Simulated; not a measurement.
# Tb2S2Rb2, PBE: a self-consistent calculation at fixed positions

Program: an electronic-structure code (development build), plane waves with its own PAW datasets. The cell is a known structure type with other elements put in, at an estimated volume. It was generated, and needn't be a real material.

## Input

Lengths are in Å, energies in eV and positions fractional. Keys for the starting density, mixing and convergence are left out.

```yaml
crystal:
  lattice:
    - [4.78271717, 0.0, 0.0]
    - [0.0, 4.78271717, 0.0]
    - [0.0, 0.0, 7.84326758]
  atoms:
    - { symbol: Tb, position: [0.0, 0.0, 0.0], spin: 6.0 }
    - { symbol: Tb, position: [0.5, 0.5, 0.0], spin: -6.0 }
    - { symbol: S, position: [0.0, 0.5, 0.1798], spin: 0.0 }
    - { symbol: S, position: [0.5, 0.0, 0.8202], spin: 0.0 }
    - { symbol: Rb, position: [0.0, 0.5, 0.6576], spin: 0.0 }
    - { symbol: Rb, position: [0.5, 0.0, 0.3424], spin: 0.0 }
kpoints:
  mp_grid: { grid: [4, 4, 3], shift: [0.0, 0.0, 0.5] }
magnetization:
  spin_polarized: true
scf:
  occupations: { method: methfessel_paxton, width: 0.1502 }
hamiltonian:
  pseudopotentials: { kind: paw }
  xc: pbe
basis:
  ecutwfc: 420
```

## Result

- Free energy: -28230.9851 eV per cell, -4705.1642 eV per atom (its zero depends on the PAW datasets)
- Energy extrapolated to zero smearing: -28230.9890 eV per cell
- Valence electrons: 68
- k-points at the start of the run: 12
- Spin: collinear
- Total spin moment of the cell: about 0.0 μB

Electrons near each atom are the smooth valence density's integral over a sphere (radii in Å: Tb 1.40, S 1.32, Rb 1.40). The spheres may overlap, only waves up to 11 Å⁻¹ are summed, and the values aren't ionic charges. The spin moments are the program's own, from other spheres that don't overlap.

| Atom | Electrons | Spin moment, μB |
|---|---|---|
| Tb 1 | 16.96 | 5.73 |
| Tb 2 | 16.96 | -5.73 |
| S 3 | 5.38 | 0.00 |
| S 4 | 5.38 | 0.00 |
| Rb 5 | 7.49 | 0.00 |
| Rb 6 | 7.49 | 0.00 |

Long-wave Fourier components of the smooth valence density, as its integral over the cell times exp(-iG·r), in electrons:

| h k l | d, Å | Re | Im |
|---|---|---|---|
| 0 0 1 | 7.843 | 30.9 | 0.00 |
| 0 1 1 | 4.083 | 0.00 | -2.29 |
| 0 1 -1 | 4.083 | 0.00 | 2.29 |
| 1 0 1 | 4.083 | 0.00 | 2.29 |
| 1 0 -1 | 4.083 | 0.00 | -2.29 |
| 0 0 2 | 3.922 | 18.6 | 0.00 |
| 1 1 0 | 3.382 | 9.07 | 0.00 |
| 1 -1 0 | 3.382 | 9.07 | 0.00 |
| 1 1 1 | 3.106 | 26.1 | 0.00 |
| 1 1 -1 | 3.106 | 26.1 | 0.00 |
| 1 -1 1 | 3.106 | 26.1 | 0.00 |
| 1 -1 -1 | 3.106 | 26.1 | 0.00 |
| 0 1 2 | 3.033 | 0.00 | 11.8 |
| 0 1 -2 | 3.033 | 0.00 | -11.8 |

This state isn't known to be the ground state. An open f shell has many self-consistent states, and a run often ends in a higher one.
